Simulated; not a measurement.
# Pd2Cu2O6, r2SCAN +U: a self-consistent calculation at fixed positions

Program: an electronic-structure code (development build), plane waves with its own PAW datasets. The cell is a known structure type with other elements put in, at an estimated volume. It was generated, and needn't be a real material.

## Input

Lengths are in Å, energies in eV and positions fractional. Keys for the starting density, mixing and convergence are left out.

```yaml
crystal:
  lattice:
    - [5.17319048, 0.0, 0.0]
    - [-2.58659524, 4.48012478, 0.0]
    - [-2.58659524, 1.49337459, 4.28713111]
  atoms:
    - { symbol: Pd, position: [0.0, 0.0, 0.0], spin: 0.7 }
    - { symbol: Pd, position: [0.5, 0.5, 0.5], spin: 0.7 }
    - { symbol: Cu, position: [0.2208, 0.7792, 0.6624], spin: 0.7 }
    - { symbol: Cu, position: [0.7208, 0.2792, 0.1624], spin: 0.7 }
    - { symbol: O, position: [0.3977, 0.0657, 0.8551], spin: 0.0 }
    - { symbol: O, position: [0.9343, 0.4769, 0.8551], spin: 0.0 }
    - { symbol: O, position: [0.5231, 0.6023, 0.8551], spin: 0.0 }
    - { symbol: O, position: [0.4343, 0.1023, 0.3551], spin: 0.0 }
    - { symbol: O, position: [0.0231, 0.5657, 0.3551], spin: 0.0 }
    - { symbol: O, position: [0.8977, 0.9769, 0.3551], spin: 0.0 }
  symmetry: { detect: false, time_reversal: true }
kpoints:
  mp_grid: { grid: [4, 4, 4], shift: [0.0, 0.0, 0.5] }
magnetization:
  spin_polarized: true
scf:
  occupations: { method: fermi_dirac, width: 0.0877 }
hamiltonian:
  pseudopotentials: { kind: paw }
  xc: r2scan
  hubbard:
    projectors: atomic
    sites: [{ species: Cu, l: d, u: 6.88, j: 0.46 }]
basis:
  ecutwfc: 500
```

## Result

- Free energy: -30627.5650 eV per cell, -3062.7565 eV per atom (its zero depends on the PAW datasets)
- Energy extrapolated to zero smearing: -30627.4955 eV per cell
- Valence electrons: 110
- k-points at the start of the run: 32
- Spin: collinear
- Total spin moment of the cell: about 2.0 μB

Electrons near each atom are the smooth valence density's integral over a sphere (radii in Å: Pd 1.40, Cu 1.40, O 0.95). The spheres may overlap, only waves up to 11 Å⁻¹ are summed, and the values aren't ionic charges. The spin moments are the program's own, from other spheres that don't overlap.

| Atom | Electrons | Spin moment, μB |
|---|---|---|
| Pd 1 | 17.11 | 0.53 |
| Pd 2 | 17.11 | 0.57 |
| Cu 3 | 20.37 | -0.62 |
| Cu 4 | 20.37 | 0.68 |
| O 5 | 5.64 | 0.07 |
| O 6 | 5.64 | 0.07 |
| O 7 | 5.64 | 0.07 |
| O 8 | 5.64 | 0.13 |
| O 9 | 5.64 | 0.13 |
| O 10 | 5.64 | 0.13 |

Long-wave Fourier components of the smooth valence density, as its integral over the cell times exp(-iG·r), in electrons:

| h k l | d, Å | Re | Im |
|---|---|---|---|
| 0 1 1 | 3.676 | -8.48 | -17.6 |
| 1 0 -1 | 3.676 | -8.48 | 17.6 |
| 1 -1 0 | 3.676 | -8.48 | -17.6 |
| 0 1 -1 | 2.612 | 36.6 | -12.2 |
| 1 0 1 | 2.612 | 36.6 | 12.2 |
| 1 -1 -2 | 2.612 | 36.6 | -12.2 |
| 1 1 0 | 2.587 | 38.1 | 0.00 |
| 1 -2 -1 | 2.587 | 38.1 | 0.00 |
| 2 -1 -1 | 2.587 | 38.1 | 0.00 |
| 1 1 -1 | 2.215 | -7.87 | -6.07 |
| 1 -2 0 | 2.215 | 7.86 | -6.06 |
| 1 1 1 | 2.215 | 7.86 | -6.06 |
| 1 -2 -2 | 2.215 | -7.87 | -6.07 |
| 2 -1 0 | 2.215 | -7.87 | 6.07 |

This state isn't known to be the ground state.
